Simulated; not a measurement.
# NaBa2ReO6, revPBE0: a self-consistent calculation at fixed positions

Program: an electronic-structure code (development build), plane waves with its own PAW datasets. The cell matches entry 1530581 of the Crystallography Open Database, at 0.993 times its volume per atom.

## Input

Lengths are in Å, energies in eV and positions fractional. Keys for the starting density, mixing and convergence are left out.

```yaml
crystal:
  lattice:
    - [0.0, 4.129275, 4.129275]
    - [4.129275, 0.0, 4.129275]
    - [4.129275, 4.129275, 0.0]
  atoms:
    - { symbol: Na, position: [0.5, 0.5, 0.5] }
    - { symbol: Ba, position: [0.25, 0.25, 0.25] }
    - { symbol: Ba, position: [0.75, 0.75, 0.75] }
    - { symbol: Re, position: [0.0, 0.0, 0.0] }
    - { symbol: O, position: [0.776, 0.224, 0.224] }
    - { symbol: O, position: [0.224, 0.776, 0.224] }
    - { symbol: O, position: [0.224, 0.776, 0.776] }
    - { symbol: O, position: [0.776, 0.224, 0.776] }
    - { symbol: O, position: [0.224, 0.224, 0.776] }
    - { symbol: O, position: [0.776, 0.776, 0.224] }
kpoints:
  mp_grid: { grid: [2, 2, 2], shift: [0, 0, 0] }
magnetization:
  spin_polarized: false
scf:
  occupations: { method: fermi_dirac }
hamiltonian:
  pseudopotentials: { kind: paw }
  xc: revpbe0
basis:
  ecutwfc: 420
```

## Result

The hybrid ran on the mesh above. Its free energy and density were then corrected to a 4×4×4 mesh, by adding the change that a revPBE run showed between the two meshes.

- Free energy: -27695.7657 eV per cell, -2769.5766 eV per atom (its zero depends on the PAW datasets)
- Valence electrons: 80
- k-points at the start of the run: 3
- Spin: not polarised

Electrons near each atom are the smooth valence density's integral over a sphere (radii in Å: Na 1.40, Ba 1.40, Re 1.40, O 0.95). The spheres may overlap, only waves up to 11 Å⁻¹ are summed, and the values aren't ionic charges.

| Atom | Electrons |
|---|---|
| Na 1 | 8.62 |
| Ba 2 | 7.34 |
| Ba 3 | 7.34 |
| Re 4 | 15.37 |
| O 5 | 5.80 |
| O 6 | 5.80 |
| O 7 | 5.80 |
| O 8 | 5.80 |
| O 9 | 5.80 |
| O 10 | 5.80 |

Long-wave Fourier components of the smooth valence density, as its integral over the cell times exp(-iG·r), in electrons:

| h k l | d, Å | Re | Im |
|---|---|---|---|
| 0 0 1 | 4.768 | 8.69 | 0.00 |
| 0 1 0 | 4.768 | 8.69 | 0.00 |
| 1 0 0 | 4.768 | 8.69 | 0.00 |
| 1 1 1 | 4.768 | 8.69 | 0.00 |
| 0 1 1 | 4.129 | 18.1 | 0.00 |
| 1 0 1 | 4.129 | 18.1 | 0.00 |
| 1 1 0 | 4.129 | 18.1 | 0.00 |
| 0 1 -1 | 2.920 | 12.8 | 0.00 |
| 1 0 -1 | 2.920 | 12.8 | 0.00 |
| 1 1 2 | 2.920 | 12.8 | 0.00 |
| 1 2 1 | 2.920 | 12.8 | 0.00 |
| 1 -1 0 | 2.920 | 12.8 | 0.00 |
| 2 1 1 | 2.920 | 12.8 | 0.00 |
| 0 1 2 | 2.490 | -1.00 | 0.00 |

This state isn't known to be the ground state.
